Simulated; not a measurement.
# YSi2Ru2, a composed functional: a self-consistent calculation at fixed positions

Program: an electronic-structure code (development build), plane waves with its own PAW datasets. The cell is a known structure type with other elements put in, then strained and with its atoms displaced. It was generated, and needn't be a real material.

## Input

Lengths are in Å, energies in eV and positions fractional. Keys for the starting density, mixing and convergence are left out.

```yaml
crystal:
  lattice:
    - [0.005633, 4.114833, 0.054247]
    - [4.262583, 0.005633, 0.044879]
    - [2.082816, 1.998235, -4.70247]
  atoms:
    - { symbol: "Y", position: [0.007286, 0.972307, 0.046949] }
    - { symbol: Si, position: [0.417421, 0.375467, 0.213427] }
    - { symbol: Si, position: [0.619681, 0.619865, 0.787924] }
    - { symbol: Ru, position: [0.768363, 0.294529, 0.493034] }
    - { symbol: Ru, position: [0.260598, 0.76152, 0.463154] }
kpoints:
  mp_grid: { grid: [5, 5, 4], shift: [0.0, 0.0, 0.5] }
magnetization:
  spin_polarized: false
scf:
  occupations: { method: fermi_dirac }
  lower_state_search: "off"
hamiltonian:
  pseudopotentials: { kind: paw }
  xc:
    exchange: { pbe: { weight: 1.0, kappa: 0.937, mu: 0.2443 } }
    correlation: lyp
basis:
  ecutwfc: 420
```

## Result

- Free energy: -16941.6101 eV per cell, -3388.3220 eV per atom (its zero depends on the PAW datasets)
- Energy extrapolated to zero smearing: -16941.5565 eV per cell
- Valence electrons: 51
- k-points at the start of the run: 50
- Spin: not polarised

Electrons near each atom are the smooth valence density's integral over a sphere (radii in Å: Y 1.40, Si 1.40, Ru 1.40). The spheres may overlap, only waves up to 11 Å⁻¹ are summed, and the values aren't ionic charges.

| Atom | Electrons |
|---|---|
| Y 1 | 8.99 |
| Si 2 | 4.20 |
| Si 3 | 3.91 |
| Ru 4 | 15.32 |
| Ru 5 | 15.35 |

Long-wave Fourier components of the smooth valence density, as its integral over the cell times exp(-iG·r), in electrons:

| h k l | d, Å | Re | Im |
|---|---|---|---|
| 0 0 1 | 4.750 | -17.0 | -5.89 |
| 0 1 0 | 3.920 | 1.50 | 1.59 |
| 0 1 1 | 3.858 | 8.09 | -1.03 |
| 1 0 0 | 3.812 | 4.21 | -0.01 |
| 1 0 1 | 3.740 | 0.68 | -2.00 |
| 1 1 1 | 2.963 | -11.3 | 1.32 |
| 1 -1 0 | 2.957 | -11.8 | -3.11 |
| 0 1 -1 | 2.568 | 4.60 | 1.89 |
| 1 1 0 | 2.553 | 20.2 | -3.78 |
| 1 0 -1 | 2.542 | 5.64 | 0.74 |
| 0 1 2 | 2.516 | -0.46 | -2.14 |
| 1 -1 -1 | 2.515 | 20.4 | -0.57 |
| 1 -1 1 | 2.505 | 19.4 | 1.52 |
| 1 0 2 | 2.478 | 6.98 | -1.85 |

This state isn't known to be the ground state.
